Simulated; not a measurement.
# Cd3Al6Cl6, PBEsol: a self-consistent calculation at fixed positions

Program: an electronic-structure code (development build), plane waves with its own PAW datasets. The cell is a slab in vacuum. It was generated, and needn't be a real material.

## Input

Lengths are in Å, energies in eV and positions fractional. Keys for the starting density, mixing and convergence are left out.

```yaml
crystal:
  lattice:
    - [4.060137, 0.0, 0.0]
    - [-0.056521, 5.915289, 0.0]
    - [0.0, 0.0, 28.048717]
  atoms:
    - { symbol: Cd, position: [0.053495, 0.99857, 0.187504] }
    - { symbol: Cd, position: [0.037736, 0.983433, 0.401212] }
    - { symbol: Cd, position: [0.027453, 0.991328, 0.612633] }
    - { symbol: Al, position: [0.022025, 0.262549, 0.138471] }
    - { symbol: Al, position: [0.021081, 0.244949, 0.351725] }
    - { symbol: Al, position: [0.068827, 0.249188, 0.559973] }
    - { symbol: Al, position: [0.007853, 0.742995, 0.025861] }
    - { symbol: Al, position: [0.023171, 0.741937, 0.238486] }
    - { symbol: Al, position: [0.050843, 0.746013, 0.453022] }
    - { symbol: Cl, position: [0.501084, 0.226767, 0.020407] }
    - { symbol: Cl, position: [0.530598, 0.217245, 0.242616] }
    - { symbol: Cl, position: [0.522791, 0.228716, 0.452055] }
    - { symbol: Cl, position: [0.523184, 0.791348, 0.138588] }
    - { symbol: Cl, position: [0.524383, 0.781262, 0.353056] }
    - { symbol: Cl, position: [0.555207, 0.765908, 0.567884] }
kpoints:
  mp_grid: { grid: [5, 3, 1], shift: [0.0, 0.5, 0.0] }
magnetization:
  spin_polarized: false
scf:
  occupations: { method: fermi_dirac }
  lower_state_search: "off"
hamiltonian:
  pseudopotentials: { kind: paw }
  xc: pbesol
basis:
  ecutwfc: 420
```

## Result

- Free energy: -34051.4137 eV per cell, -2270.0942 eV per atom (its zero depends on the PAW datasets)
- Energy extrapolated to zero smearing: -34051.2925 eV per cell
- Valence electrons: 120
- k-points at the start of the run: 8
- Spin: not polarised

Electrons near each atom are the smooth valence density's integral over a sphere (radii in Å: Cd 1.40, Al 1.40, Cl 1.28). The spheres may overlap, only waves up to 11 Å⁻¹ are summed, and the values aren't ionic charges.

| Atom | Electrons |
|---|---|
| Cd 1 | 19.26 |
| Cd 2 | 19.29 |
| Cd 3 | 18.88 |
| Al 4 | 2.06 |
| Al 5 | 2.08 |
| Al 6 | 2.00 |
| Al 7 | 1.39 |
| Al 8 | 2.06 |
| Al 9 | 2.23 |
| Cl 10 | 6.06 |
| Cl 11 | 6.09 |
| Cl 12 | 6.09 |
| Cl 13 | 6.12 |
| Cl 14 | 6.12 |
| Cl 15 | 6.12 |

Long-wave Fourier components of the smooth valence density, as its integral over the cell times exp(-iG·r), in electrons:

| h k l | d, Å | Re | Im |
|---|---|---|---|
| 0 0 1 | 28.049 | -31.4 | -42.7 |
| 0 0 2 | 14.024 | 5.34 | -20.1 |
| 0 0 3 | 9.350 | -3.24 | 4.23 |
| 0 0 4 | 7.012 | -29.2 | 19.2 |
| 0 1 0 | 5.915 | 59.0 | 2.38 |
| 0 1 1 | 5.788 | -21.8 | -24.5 |
| 0 1 -1 | 5.788 | -20.6 | 12.1 |
| 0 0 5 | 5.610 | 58.8 | 0.85 |
| 0 1 2 | 5.450 | -0.40 | -15.8 |
| 0 1 -2 | 5.450 | -7.46 | 11.5 |
| 0 1 3 | 4.999 | -2.23 | 3.53 |
| 0 1 -3 | 4.999 | -1.85 | -5.37 |
| 0 0 6 | 4.675 | -9.96 | -9.16 |
| 0 1 4 | 4.521 | -22.9 | 2.73 |

This state isn't known to be the ground state.
